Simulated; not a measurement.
# Cu4Si2Zr3, HSE06: a self-consistent calculation at fixed positions

Program: an electronic-structure code (development build), plane waves with its own PAW datasets. The cell matches entry 1539121 of the Crystallography Open Database, at 1.011 times its volume per atom.

## Input

Lengths are in Å, energies in eV and positions fractional. Keys for the starting density, mixing and convergence are left out.

```yaml
crystal:
  lattice:
    - [3.198009, 5.53911, 0.0]
    - [-3.198009, 5.53911, 0.0]
    - [0.0, 0.0, 3.995002]
  atoms:
    - { symbol: Cu, position: [0.0, 0.0, 0.5] }
    - { symbol: Cu, position: [0.249, 0.751, 0.0] }
    - { symbol: Cu, position: [0.751, 0.0, 0.0] }
    - { symbol: Cu, position: [0.0, 0.249, 0.0] }
    - { symbol: Si, position: [0.3333, 0.3334, 0.0] }
    - { symbol: Si, position: [0.6667, 0.6666, 0.0] }
    - { symbol: Zr, position: [0.58, 0.42, 0.5] }
    - { symbol: Zr, position: [0.42, 0.0, 0.5] }
    - { symbol: Zr, position: [0.0, 0.58, 0.5] }
kpoints:
  mp_grid: { grid: [2, 2, 3], shift: [0, 0, 0] }
magnetization:
  spin_polarized: false
scf:
  occupations: { method: gaussian, width: 0.1056 }
hamiltonian:
  pseudopotentials: { kind: paw }
  xc: hse06
basis:
  ecutwfc: 420
```

## Result

The hybrid ran on the mesh above. Its free energy and density were then corrected to a 3×3×5 mesh, by adding the change that a PBE run showed between the two meshes.

- Free energy: -40332.4430 eV per cell, -4481.3826 eV per atom (its zero depends on the PAW datasets)
- Valence electrons: 120
- k-points at the start of the run: 6
- Spin: not polarised

Electrons near each atom are the smooth valence density's integral over a sphere (radii in Å: Cu 1.40, Si 1.40, Zr 1.40). The spheres may overlap, only waves up to 11 Å⁻¹ are summed, and the values aren't ionic charges.

| Atom | Electrons |
|---|---|
| Cu 1 | 18.88 |
| Cu 2 | 18.81 |
| Cu 3 | 18.81 |
| Cu 4 | 18.81 |
| Si 5 | 3.74 |
| Si 6 | 3.74 |
| Zr 7 | 9.99 |
| Zr 8 | 9.99 |
| Zr 9 | 9.99 |

Long-wave Fourier components of the smooth valence density, as its integral over the cell times exp(-iG·r), in electrons:

| h k l | d, Å | Re | Im |
|---|---|---|---|
| 0 1 0 | 5.539 | 25.2 | 0.00 |
| 1 0 0 | 5.539 | 25.2 | 0.00 |
| 1 1 0 | 5.539 | 25.2 | 0.00 |
| 0 0 1 | 3.995 | 13.1 | 0.00 |
| 0 1 1 | 3.240 | 3.65 | 0.00 |
| 0 1 -1 | 3.240 | 3.65 | 0.00 |
| 1 0 1 | 3.240 | 3.65 | 0.00 |
| 1 0 -1 | 3.240 | 3.65 | 0.00 |
| 1 1 1 | 3.240 | 3.65 | 0.00 |
| 1 1 -1 | 3.240 | 3.65 | 0.00 |
| 1 -1 0 | 3.198 | -4.82 | 18.6 |
| 1 2 0 | 3.198 | -4.82 | 18.6 |
| 2 1 0 | 3.198 | -4.82 | -18.6 |
| 0 2 0 | 2.770 | 10.0 | 0.00 |

This state isn't known to be the ground state.
